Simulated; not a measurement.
# OsZr, PBE: a self-consistent calculation at fixed positions

Program: an electronic-structure code (development build), plane waves with its own PAW datasets. The cell is a known structure type with other elements put in, at an estimated volume. It was generated, and needn't be a real material.

## Input

Lengths are in Å, energies in eV and positions fractional. Keys for the starting density, mixing and convergence are left out.

```yaml
crystal:
  lattice:
    - [3.230019, 0.0, 0.0]
    - [0.0, 3.230019, 0.0]
    - [0.0, 0.0, 3.230019]
  atoms:
    - { symbol: Os, position: [0.0, 0.0, 0.0] }
    - { symbol: Zr, position: [0.5, 0.5, 0.5] }
kpoints:
  mp_grid: { grid: [6, 6, 6], shift: [0.0, 0.0, 0.0] }
magnetization:
  spin_polarized: false
scf:
  occupations: { method: cold, width: 0.0121 }
  lower_state_search: "off"
hamiltonian:
  pseudopotentials: { kind: paw }
  xc: pbe
basis:
  ecutwfc: 420
```

## Result

- Free energy: -15569.3463 eV per cell, -7784.6731 eV per atom (its zero depends on the PAW datasets)
- Energy extrapolated to zero smearing: -15569.3462 eV per cell
- Valence electrons: 28
- k-points at the start of the run: 20
- Spin: not polarised

Electrons near each atom are the smooth valence density's integral over a sphere (radii in Å: Os 1.40, Zr 1.40). The spheres may overlap, only waves up to 11 Å⁻¹ are summed, and the values aren't ionic charges.

| Atom | Electrons |
|---|---|
| Os 1 | 14.95 |
| Zr 2 | 10.36 |

Long-wave Fourier components of the smooth valence density, as its integral over the cell times exp(-iG·r), in electrons:

| h k l | d, Å | Re | Im |
|---|---|---|---|
| 0 0 1 | 3.230 | 3.31 | 0.00 |
| 0 1 0 | 3.230 | 3.31 | 0.00 |
| 1 0 0 | 3.230 | 3.31 | 0.00 |
| 0 1 1 | 2.284 | 10.4 | 0.00 |
| 0 1 -1 | 2.284 | 10.4 | 0.00 |
| 1 0 1 | 2.284 | 10.4 | 0.00 |
| 1 0 -1 | 2.284 | 10.4 | 0.00 |
| 1 1 0 | 2.284 | 10.4 | 0.00 |
| 1 -1 0 | 2.284 | 10.4 | 0.00 |
| 1 1 1 | 1.865 | 1.67 | 0.00 |
| 1 1 -1 | 1.865 | 1.67 | 0.00 |
| 1 -1 1 | 1.865 | 1.67 | 0.00 |
| 1 -1 -1 | 1.865 | 1.67 | 0.00 |
| 0 0 2 | 1.615 | 4.92 | 0.00 |

This state isn't known to be the ground state.
